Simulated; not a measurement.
# Sc3Ag3Sn3, PBE: a self-consistent calculation at fixed positions

Program: an electronic-structure code (development build), plane waves with its own PAW datasets. The cell is strained, with displaced atoms. It was generated, and needn't be a real material.

## Input

Lengths are in Å, energies in eV and positions fractional. Keys for the starting density, mixing and convergence are left out.

```yaml
crystal:
  lattice:
    - [3.565424, 6.147348, 0.070565]
    - [-3.637782, 6.189124, 0.07859]
    - [-0.004917, 0.052761, 4.336905]
  atoms:
    - { symbol: Sc, position: [0.54441, 0.440899, 0.482431] }
    - { symbol: Sc, position: [0.415112, 0.014634, 0.502366] }
    - { symbol: Sc, position: [0.973015, 0.5954, 0.512129] }
    - { symbol: Ag, position: [0.244652, 0.775277, 0.0372] }
    - { symbol: Ag, position: [0.736395, 0.980028, 0.979184] }
    - { symbol: Ag, position: [0.987112, 0.246176, 0.992866] }
    - { symbol: Sn, position: [0.684883, 0.657079, 0.956707] }
    - { symbol: Sn, position: [0.342561, 0.315118, 0.025112] }
    - { symbol: Sn, position: [0.995527, 0.002118, 0.451882] }
kpoints:
  mp_grid: { grid: [3, 3, 4], shift: [0.5, 0.0, 0.5] }
magnetization:
  spin_polarized: false
scf:
  occupations: { method: fermi_dirac }
  lower_state_search: "off"
hamiltonian:
  pseudopotentials: { kind: paw }
  xc: pbe
basis:
  ecutwfc: 420
```

## Result

- Free energy: -47254.6970 eV per cell, -5250.5219 eV per atom (its zero depends on the PAW datasets)
- Energy extrapolated to zero smearing: -47254.6560 eV per cell
- Valence electrons: 132
- k-points at the start of the run: 18
- Spin: not polarised

Electrons near each atom are the smooth valence density's integral over a sphere (radii in Å: Sc 1.40, Ag 1.40, Sn 1.40). The spheres may overlap, only waves up to 11 Å⁻¹ are summed, and the values aren't ionic charges.

| Atom | Electrons |
|---|---|
| Sc 1 | 9.40 |
| Sc 2 | 9.45 |
| Sc 3 | 9.47 |
| Ag 4 | 18.19 |
| Ag 5 | 18.25 |
| Ag 6 | 18.20 |
| Sn 7 | 12.57 |
| Sn 8 | 12.48 |
| Sn 9 | 12.48 |

Long-wave Fourier components of the smooth valence density, as the integral over the cell of the density times exp(-iG·r), in electrons:

| h k l | d, Å | Re | Im |
|---|---|---|---|
| 0 1 0 | 6.252 | 13.6 | 1.80 |
| 1 0 0 | 6.189 | 8.94 | 2.05 |
| 1 1 0 | 6.167 | 6.34 | -1.49 |
| 0 0 1 | 4.336 | 32.0 | -2.99 |
| 1 -1 0 | 3.601 | 8.62 | 9.05 |
| 1 2 0 | 3.588 | 3.87 | 14.9 |
| 1 1 1 | 3.588 | 0.82 | -11.0 |
| 0 1 1 | 3.587 | 3.70 | -2.32 |
| 1 0 1 | 3.569 | -6.81 | 0.73 |
| 2 1 0 | 3.553 | 5.87 | -24.1 |
| 0 1 -1 | 3.540 | 4.62 | 1.43 |
| 1 0 -1 | 3.534 | 10.1 | 3.47 |
| 1 1 -1 | 3.507 | -2.52 | 5.69 |
| 0 2 0 | 3.126 | 0.03 | 1.96 |

This state isn't known to be the ground state.
